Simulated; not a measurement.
# F7SrAl2B2, PBE: a self-consistent calculation at fixed positions

Program: an electronic-structure code (development build), plane waves with its own PAW datasets. The cell is a known structure type with other elements put in, then strained and with its atoms displaced. It was generated, and needn't be a real material.

## Input

Lengths are in Å, energies in eV and positions fractional. Keys for the starting density, mixing and convergence are left out.

```yaml
crystal:
  lattice:
    - [2.66217, 4.615812, 0.003323]
    - [-2.662664, 4.616097, 0.001868]
    - [0.002532, -3.072423, 8.665333]
  atoms:
    - { symbol: F, position: [0.50058, 0.501014, 0.515279] }
    - { symbol: F, position: [0.332264, 0.943141, 0.785459] }
    - { symbol: F, position: [0.515182, 0.320029, 0.781111] }
    - { symbol: F, position: [0.965762, 0.527677, 0.781279] }
    - { symbol: F, position: [0.481668, 0.038779, 0.209863] }
    - { symbol: F, position: [0.081509, 0.659009, 0.194742] }
    - { symbol: F, position: [0.706009, 0.468669, 0.194812] }
    - { symbol: Sr, position: [0.9958, 0.034397, 0.005866] }
    - { symbol: Al, position: [0.568652, 0.570646, 0.704088] }
    - { symbol: Al, position: [0.442966, 0.425025, 0.292093] }
    - { symbol: B, position: [0.730379, 0.749741, 0.209379] }
    - { symbol: B, position: [0.246861, 0.258529, 0.804534] }
kpoints:
  mp_grid: { grid: [4, 4, 2], shift: [0.5, 0.5, 0.0] }
magnetization:
  spin_polarized: false
scf:
  occupations: { method: fermi_dirac }
  lower_state_search: "off"
hamiltonian:
  pseudopotentials: { kind: paw }
  xc: pbe
basis:
  ecutwfc: 420
```

## Result

- Free energy: -10584.1834 eV per cell, -882.0153 eV per atom (its zero depends on the PAW datasets)
- Energy extrapolated to zero smearing: -10584.0943 eV per cell
- Valence electrons: 71
- k-points at the start of the run: 16
- Spin: not polarised

Electrons near each atom are the smooth valence density's integral over a sphere (radii in Å: F 0.96, Sr 1.40, Al 1.40, B 1.15). The spheres may overlap, only waves up to 11 Å⁻¹ are summed, and the values aren't ionic charges.

| Atom | Electrons |
|---|---|
| F 1 | 6.81 |
| F 2 | 6.83 |
| F 3 | 6.74 |
| F 4 | 6.80 |
| F 5 | 6.83 |
| F 6 | 6.75 |
| F 7 | 6.78 |
| Sr 8 | 7.97 |
| Al 9 | 3.87 |
| Al 10 | 2.77 |
| B 11 | 3.57 |
| B 12 | 3.66 |

Long-wave Fourier components of the smooth valence density, as its integral over the cell times exp(-iG·r), in electrons:

| h k l | d, Å | Re | Im |
|---|---|---|---|
| 0 0 1 | 8.667 | 12.8 | 0.77 |
| 1 1 -1 | 4.544 | -6.96 | -1.18 |
| 1 0 0 | 4.542 | -7.87 | -0.88 |
| 0 1 0 | 4.542 | -8.74 | -1.31 |
| 1 1 0 | 4.351 | 2.52 | -0.89 |
| 0 1 -1 | 4.347 | 3.40 | -0.32 |
| 1 0 -1 | 4.346 | 3.89 | 1.08 |
| 0 0 2 | 4.333 | -23.8 | -4.63 |
| 1 0 1 | 3.764 | 18.6 | -1.46 |
| 0 1 1 | 3.762 | 16.6 | -1.79 |
| 1 1 -2 | 3.762 | 19.1 | 0.68 |
| 1 1 1 | 3.454 | -0.21 | -0.80 |
| 0 1 -2 | 3.451 | 0.73 | -3.67 |
| 1 0 -2 | 3.449 | 0.97 | 1.12 |

This state isn't known to be the ground state.
